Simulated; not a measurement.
# Pt5AsAu, r2SCAN with spin-orbit coupling: a self-consistent calculation at fixed positions

Program: an electronic-structure code (development build), plane waves with its own PAW datasets. The cell is a known structure type with other elements put in, at an estimated volume. It was generated, and needn't be a real material.

## Input

Lengths are in Å, energies in eV and positions fractional. Keys for the starting density, mixing and convergence are left out.

```yaml
crystal:
  lattice:
    - [3.997257, 0.0, 0.0]
    - [0.0, 3.997257, 0.0]
    - [0.0, 0.0, 7.211801]
  atoms:
    - { symbol: Pt, position: [0.0, 0.5, 0.27938] }
    - { symbol: Pt, position: [0.5, 0.0, 0.27938] }
    - { symbol: Pt, position: [0.0, 0.5, 0.72062] }
    - { symbol: Pt, position: [0.5, 0.0, 0.72062] }
    - { symbol: Pt, position: [0.0, 0.0, 0.0] }
    - { symbol: As, position: [0.0, 0.0, 0.5] }
    - { symbol: Au, position: [0.5, 0.5, 0.0] }
kpoints:
  mp_grid: { grid: [5, 5, 3], shift: [0.0, 0.0, 0.5] }
magnetization:
  noncollinear: true
  spin_orbit: true
scf:
  occupations: { method: fermi_dirac }
hamiltonian:
  pseudopotentials: { kind: paw_fr }
  xc: r2scan
basis:
  ecutwfc: 500
```

## Result

- Free energy: -80560.1471 eV per cell, -11508.5924 eV per atom (its zero depends on the PAW datasets)
- Energy extrapolated to zero smearing: -80560.0830 eV per cell
- Valence electrons: 124
- k-points at the start of the run: 12
- Spin: spinor wavefunctions, with every site's spin moment under 0.01 μB

Electrons near each atom are the smooth valence density's integral over a sphere (radii in Å: Pt 1.40, As 1.40, Au 1.40). The spheres may overlap, only waves up to 11 Å⁻¹ are summed, and the values aren't ionic charges.

| Atom | Electrons |
|---|---|
| Pt 1 | 17.04 |
| Pt 2 | 17.04 |
| Pt 3 | 17.04 |
| Pt 4 | 17.04 |
| Pt 5 | 17.00 |
| As 6 | 14.51 |
| Au 7 | 17.97 |

Long-wave Fourier components of the smooth valence density, as its integral over the cell times exp(-iG·r), in electrons:

| h k l | d, Å | Re | Im |
|---|---|---|---|
| 0 0 1 | 7.212 | 7.92 | 0.00 |
| 0 1 0 | 3.997 | 10.6 | 0.00 |
| 1 0 0 | 3.997 | 10.6 | 0.00 |
| 0 0 2 | 3.606 | -9.69 | 0.00 |
| 0 1 1 | 3.496 | -11.7 | 0.00 |
| 0 1 -1 | 3.496 | -11.7 | 0.00 |
| 1 0 1 | 3.496 | -11.7 | 0.00 |
| 1 0 -1 | 3.496 | -11.7 | 0.00 |
| 1 1 0 | 2.826 | -10.0 | 0.00 |
| 1 -1 0 | 2.826 | -10.0 | 0.00 |
| 0 1 2 | 2.678 | 8.41 | 0.00 |
| 0 1 -2 | 2.678 | 8.41 | 0.00 |
| 1 0 2 | 2.678 | 8.41 | 0.00 |
| 1 0 -2 | 2.678 | 8.41 | 0.00 |

This state isn't known to be the ground state.
